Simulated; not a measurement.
# GeMn3, HSE06: a self-consistent calculation at fixed positions

Program: an electronic-structure code (development build), plane waves with its own PAW datasets. The cell is strained, with displaced atoms. It was generated, and needn't be a real material.

## Input

Lengths are in Å, energies in eV and positions fractional. Keys for the starting density, mixing and convergence are left out.

```yaml
crystal:
  lattice:
    - [3.87188, -0.007469, -0.012323]
    - [-0.007469, 3.87261, 0.004528]
    - [-0.012323, 0.004528, 3.867636]
  atoms:
    - { symbol: Ge, position: [0.990675, 0.013584, 0.969785] }
    - { symbol: Mn, position: [0.988929, 0.48816, 0.503739], spin: 4.5 }
    - { symbol: Mn, position: [0.488757, 0.993093, 0.517355], spin: -4.5 }
    - { symbol: Mn, position: [0.482703, 0.492421, 0.018643], spin: 4.5 }
kpoints:
  mp_grid: { grid: [3, 3, 3], shift: [0, 0, 0] }
magnetization:
  spin_polarized: true
scf:
  occupations: { method: fermi_dirac, width: 0.081 }
hamiltonian:
  pseudopotentials: { kind: paw }
  xc: hse06
basis:
  ecutwfc: 420
```

## Result

The hybrid ran on the mesh above. Its free energy and density were then corrected to a 5×5×5 mesh, by adding the change that a PBE run showed between the two meshes.

- Free energy: -15989.9536 eV per cell, -3997.4884 eV per atom (its zero depends on the PAW datasets)
- Valence electrons: 59
- k-points at the start of the run: 14
- Spin: collinear
- Total spin moment of the cell: about 4.4 μB

Electrons near each atom are the smooth valence density's integral over a sphere (radii in Å: Ge 1.40, Mn 1.40). The spheres may overlap, only waves up to 11 Å⁻¹ are summed, and the values aren't ionic charges. The spin moments are the program's own, from other spheres that don't overlap.

| Atom | Electrons | Spin moment, μB |
|---|---|---|
| Ge 1 | 13.30 | -0.02 |
| Mn 2 | 14.35 | 4.01 |
| Mn 3 | 14.41 | -3.98 |
| Mn 4 | 14.33 | 4.06 |

Long-wave Fourier components of the smooth valence density, as the integral over the cell of the density times exp(-iG·r), in electrons:

| h k l | d, Å | Re | Im |
|---|---|---|---|
| 0 1 0 | 3.873 | -0.77 | -1.88 |
| 1 0 0 | 3.872 | -0.78 | -0.65 |
| 0 0 1 | 3.868 | -1.03 | 2.27 |
| 1 0 -1 | 2.745 | -0.48 | -2.57 |
| 1 -1 0 | 2.743 | -0.63 | 1.70 |
| 0 1 1 | 2.740 | -0.53 | 2.78 |
| 0 1 -1 | 2.733 | -0.67 | -4.62 |
| 1 1 0 | 2.733 | -0.48 | -1.23 |
| 1 0 1 | 2.728 | -0.81 | 1.53 |
| 1 -1 -1 | 2.244 | 32.8 | 2.40 |
| 1 1 -1 | 2.235 | 32.0 | 3.77 |
| 1 -1 1 | 2.231 | 32.3 | 1.21 |
| 1 1 1 | 2.229 | 32.6 | 2.65 |
| 0 2 0 | 1.936 | 28.5 | 1.18 |

This state isn't known to be the ground state. The atoms' spin moments are those before the correction to the finer mesh.
